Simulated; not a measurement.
# TbTi, a composed functional: a self-consistent calculation at fixed positions

Program: an electronic-structure code (development build), plane waves with its own PAW datasets. The cell is a known structure type with other elements put in, at an estimated volume. It was generated, and needn't be a real material.

## Input

Lengths are in Å, energies in eV and positions fractional. Keys for the starting density, mixing and convergence are left out.

```yaml
crystal:
  lattice:
    - [3.525971, 0.0, 0.0]
    - [0.0, 3.525971, 0.0]
    - [0.0, 0.0, 3.525971]
  atoms:
    - { symbol: Tb, position: [0.0, 0.0, 0.0] }
    - { symbol: Ti, position: [0.5, 0.5, 0.5] }
kpoints:
  mp_grid: { grid: [3, 3, 3], shift: [0, 0, 0] }
magnetization:
  spin_polarized: false
scf:
  occupations: { method: fermi_dirac }
hamiltonian:
  pseudopotentials: { kind: paw }
  xc: { exchange: pbe, correlation: pbe, exx: { coeff: 0.49, omega: 0.2 } }
basis:
  ecutwfc: 420
```

## Result

The hybrid ran on the mesh above. Its free energy and density were then corrected to a 5×5×5 mesh, by adding the change that a PBE run showed between the two meshes.

- Free energy: -12437.3282 eV per cell, -6218.6641 eV per atom (its zero depends on the PAW datasets)
- Valence electrons: 31
- Spin: not polarised

Electrons near each atom are the smooth valence density's integral over a sphere (radii in Å: Tb 1.40, Ti 1.40). The spheres may overlap, only waves up to 11 Å⁻¹ are summed, and the values aren't ionic charges.

| Atom | Electrons |
|---|---|
| Tb 1 | 16.84 |
| Ti 2 | 10.67 |

Long-wave Fourier components of the smooth valence density, as its integral over the cell times exp(-iG·r), in electrons:

| h k l | d, Å | Re | Im |
|---|---|---|---|
| 0 0 1 | 3.526 | 4.82 | 0.00 |
| 0 1 0 | 3.526 | 4.74 | 0.00 |
| 1 0 0 | 3.526 | 4.73 | 0.00 |
| 0 1 1 | 2.493 | 15.7 | 0.00 |
| 0 1 -1 | 2.493 | 15.7 | 0.00 |
| 1 0 1 | 2.493 | 15.7 | 0.00 |
| 1 0 -1 | 2.493 | 15.7 | 0.00 |
| 1 1 0 | 2.493 | 15.7 | 0.00 |
| 1 -1 0 | 2.493 | 15.6 | 0.00 |
| 1 1 1 | 2.036 | 3.08 | 0.00 |
| 1 1 -1 | 2.036 | 3.08 | 0.00 |
| 1 -1 1 | 2.036 | 3.06 | 0.00 |
| 1 -1 -1 | 2.036 | 3.06 | 0.00 |
| 0 0 2 | 1.763 | 10.5 | 0.00 |

A later search on this cell and these settings reached a lower state, so the state above isn't the ground state.
